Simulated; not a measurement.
# Sc3CoC4, r2SCAN0: a self-consistent calculation at fixed positions

Program: an electronic-structure code (development build), plane waves with its own PAW datasets. The cell is strained, with displaced atoms. It was generated, and needn't be a real material.

## Input

Lengths are in Å, energies in eV and positions fractional. Keys for the starting density, mixing and convergence are left out.

```yaml
crystal:
  lattice:
    - [0.036199, 4.401904, 0.016257]
    - [3.441259, 0.028023, 0.019937]
    - [1.703422, 2.192676, -5.959547]
  atoms:
    - { symbol: Sc, position: [0.02274, 0.478589, 0.995881] }
    - { symbol: Sc, position: [0.704458, 0.685392, 0.60821] }
    - { symbol: Sc, position: [0.33007, 0.346453, 0.344248] }
    - { symbol: Co, position: [0.491773, 0.064427, 0.011192] }
    - { symbol: C, position: [0.022247, 0.883955, 0.275984] }
    - { symbol: C, position: [0.687387, 0.883511, 0.275748] }
    - { symbol: C, position: [0.983322, 0.097988, 0.718691] }
    - { symbol: C, position: [0.293684, 0.151447, 0.763769] }
kpoints:
  mp_grid: { grid: [3, 4, 2], shift: [0, 0, 0] }
magnetization:
  spin_polarized: false
scf:
  occupations: { method: gaussian, width: 0.1508 }
hamiltonian:
  pseudopotentials: { kind: paw }
  xc: r2scan0
basis:
  ecutwfc: 500
```

## Result

The hybrid ran on the mesh above. Its free energy and density were then corrected to a 4×5×3 mesh, by adding the change that an r2SCAN run showed between the two meshes.

- Free energy: -12556.1076 eV per cell, -1569.5134 eV per atom (its zero depends on the PAW datasets)
- Valence electrons: 66
- k-points at the start of the run: 14
- Spin: not polarised

Electrons near each atom are the smooth valence density's integral over a sphere (radii in Å: Sc 1.40, Co 1.39, C 1.06). The spheres may overlap, only waves up to 11 Å⁻¹ are summed, and the values aren't ionic charges.

| Atom | Electrons |
|---|---|
| Sc 1 | 9.86 |
| Sc 2 | 9.96 |
| Sc 3 | 9.89 |
| Co 4 | 17.15 |
| C 5 | 4.16 |
| C 6 | 4.15 |
| C 7 | 3.95 |
| C 8 | 4.04 |

Long-wave Fourier components of the smooth valence density, as its integral over the cell times exp(-iG·r), in electrons:

| h k l | d, Å | Re | Im |
|---|---|---|---|
| 0 0 1 | 5.977 | 11.0 | -2.69 |
| 1 0 0 | 4.140 | -8.66 | -1.44 |
| 1 0 1 | 4.121 | -9.37 | -1.31 |
| 0 1 0 | 3.317 | 6.38 | -5.61 |
| 0 1 1 | 3.296 | 6.78 | -8.18 |
| 0 0 2 | 2.989 | 8.90 | -0.73 |
| 1 0 -1 | 2.965 | 0.49 | -6.42 |
| 1 0 2 | 2.943 | 2.43 | 2.53 |
| 1 1 1 | 2.732 | -1.92 | 3.88 |
| 1 -1 0 | 2.689 | 0.21 | -3.68 |
| 0 1 -1 | 2.619 | 9.70 | -7.32 |
| 0 1 2 | 2.589 | 7.77 | -4.43 |
| 1 1 0 | 2.498 | -22.7 | 5.70 |
| 1 1 2 | 2.472 | -23.2 | 3.06 |

This state isn't known to be the ground state.
